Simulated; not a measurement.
# YbAg4In7, PBE: a self-consistent calculation at fixed positions

Program: an electronic-structure code (development build), plane waves with its own PAW datasets. The cell is a crystal's, with a point defect. It was generated, and needn't be a real material.

## Input

Lengths are in Å, energies in eV and positions fractional. Keys for the starting density, mixing and convergence are left out.

```yaml
crystal:
  lattice:
    - [-0.041618, -0.003814, 5.767336]
    - [4.984735, -5.079557, 2.851469]
    - [5.018224, 5.071428, -2.922364]
  atoms:
    - { symbol: Yb, position: [0.015365, 0.975935, 0.004923] }
    - { symbol: Ag, position: [0.486484, 0.046209, 0.477039] }
    - { symbol: Ag, position: [0.489702, 0.513842, 0.012897] }
    - { symbol: Ag, position: [0.025739, 0.011087, 0.499855] }
    - { symbol: Ag, position: [0.95881, 0.517989, 0.996945] }
    - { symbol: In, position: [0.005247, 0.347486, 0.27812] }
    - { symbol: In, position: [0.323081, 0.652068, 0.328692] }
    - { symbol: In, position: [0.004288, 0.657748, 0.639426] }
    - { symbol: In, position: [0.628968, 0.345741, 0.647856] }
    - { symbol: In, position: [0.533944, 0.783049, 0.785749] }
    - { symbol: In, position: [0.322785, 0.217874, 0.812584] }
    - { symbol: In, position: [0.705404, 0.762679, 0.197352] }
kpoints:
  mp_grid: { grid: [4, 3, 3], shift: [0.5, 0.5, 0.5] }
magnetization:
  spin_polarized: false
scf:
  occupations: { method: fermi_dirac }
  lower_state_search: "off"
hamiltonian:
  pseudopotentials: { kind: paw }
  xc: pbe
basis:
  ecutwfc: 420
```

## Result

- Free energy: -83342.1203 eV per cell, -6945.1767 eV per atom (its zero depends on the PAW datasets)
- Energy extrapolated to zero smearing: -83342.0261 eV per cell
- Valence electrons: 191
- k-points at the start of the run: 18
- Spin: not polarised

Electrons near each atom are the smooth valence density's integral over a sphere (radii in Å: Yb 1.40, Ag 1.40, In 1.40). The spheres may overlap, only waves up to 11 Å⁻¹ are summed, and the values aren't ionic charges.

| Atom | Electrons |
|---|---|
| Yb 1 | 21.95 |
| Ag 2 | 18.03 |
| Ag 3 | 18.18 |
| Ag 4 | 17.98 |
| Ag 5 | 18.25 |
| In 6 | 11.47 |
| In 7 | 11.43 |
| In 8 | 11.37 |
| In 9 | 11.41 |
| In 10 | 11.50 |
| In 11 | 11.42 |
| In 12 | 11.58 |

Long-wave Fourier components of the smooth valence density, as its integral over the cell times exp(-iG·r), in electrons:

| h k l | d, Å | Re | Im |
|---|---|---|---|
| 0 1 0 | 7.129 | 0.58 | 12.2 |
| 0 0 1 | 7.117 | 11.0 | 3.28 |
| 0 1 -1 | 5.074 | -39.2 | 7.39 |
| 1 0 -1 | 5.027 | 11.7 | 17.5 |
| 1 1 -1 | 5.017 | 15.3 | -6.24 |
| 1 0 0 | 5.011 | 10.9 | -2.40 |
| 0 1 1 | 5.001 | -23.0 | 14.2 |
| 1 1 0 | 4.965 | 4.74 | -7.07 |
| 1 1 -2 | 3.572 | 22.8 | 17.5 |
| 1 -1 0 | 3.571 | 18.5 | -8.27 |
| 0 2 0 | 3.565 | 33.6 | -8.35 |
| 1 -1 -1 | 3.563 | 4.61 | 2.89 |
| 1 0 -2 | 3.563 | 2.29 | 7.80 |
| 0 0 2 | 3.559 | 35.9 | -0.87 |

This state isn't known to be the ground state.
